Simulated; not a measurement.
# Ag2Zn4, PBE with spin-orbit coupling: a self-consistent calculation at fixed positions

Program: an electronic-structure code (development build), plane waves with its own PAW datasets. The cell is a known structure type with other elements put in, then strained and with its atoms displaced. It was generated, and needn't be a real material.

## Input

Lengths are in Å, energies in eV and positions fractional. Keys for the starting density, mixing and convergence are left out.

```yaml
crystal:
  lattice:
    - [0.027184, 3.534433, 3.54849]
    - [3.579017, 0.031567, 3.544107]
    - [3.527298, 3.47833, 0.083287]
  atoms:
    - { symbol: Ag, position: [0.984336, 0.983773, 0.018559] }
    - { symbol: Ag, position: [0.232105, 0.268625, 0.288481] }
    - { symbol: Zn, position: [0.562976, 0.657181, 0.625929] }
    - { symbol: Zn, position: [0.144466, 0.649755, 0.655776] }
    - { symbol: Zn, position: [0.687866, 0.612207, 0.129055] }
    - { symbol: Zn, position: [0.637525, 0.107263, 0.644732] }
kpoints:
  mp_grid: { grid: [5, 5, 5], shift: [0.0, 0.0, 0.5] }
magnetization:
  noncollinear: true
  spin_orbit: true
scf:
  occupations: { method: cold, width: 0.0366 }
hamiltonian:
  pseudopotentials: { kind: paw_fr }
  xc: pbe
basis:
  ecutwfc: 420
```

## Result

- Free energy: -28460.9141 eV per cell, -4743.4857 eV per atom (its zero depends on the PAW datasets)
- Energy extrapolated to zero smearing: -28460.9143 eV per cell
- Valence electrons: 86
- k-points at the start of the run: 63
- Spin: spinor wavefunctions, with every site's spin moment under 0.01 μB

Electrons near each atom are the smooth valence density's integral over a sphere (radii in Å: Ag 1.40, Zn 1.40). The spheres may overlap, only waves up to 11 Å⁻¹ are summed, and the values aren't ionic charges.

| Atom | Electrons |
|---|---|
| Ag 1 | 18.12 |
| Ag 2 | 18.12 |
| Zn 3 | 11.85 |
| Zn 4 | 11.90 |
| Zn 5 | 11.72 |
| Zn 6 | 11.60 |

Long-wave Fourier components of the smooth valence density, as its integral over the cell times exp(-iG·r), in electrons:

| h k l | d, Å | Re | Im |
|---|---|---|---|
| 1 1 1 | 4.109 | -1.31 | 10.5 |
| 1 0 0 | 4.067 | 3.67 | -1.02 |
| 0 1 0 | 4.059 | 2.33 | 2.79 |
| 0 0 1 | 3.981 | -0.19 | -0.74 |
| 0 1 1 | 3.539 | -4.54 | 5.47 |
| 1 1 0 | 3.503 | 0.81 | 3.09 |
| 1 0 1 | 3.490 | 8.27 | 1.16 |
| 1 2 1 | 2.518 | 19.2 | -8.28 |
| 2 1 1 | 2.504 | 21.8 | -5.69 |
| 1 -1 0 | 2.494 | 19.3 | 4.37 |
| 1 1 2 | 2.476 | 19.0 | -10.3 |
| 1 0 -1 | 2.462 | 20.3 | 11.3 |
| 0 1 -1 | 2.442 | 20.9 | -0.07 |
| 1 2 2 | 2.143 | 16.2 | -16.0 |

This state isn't known to be the ground state.
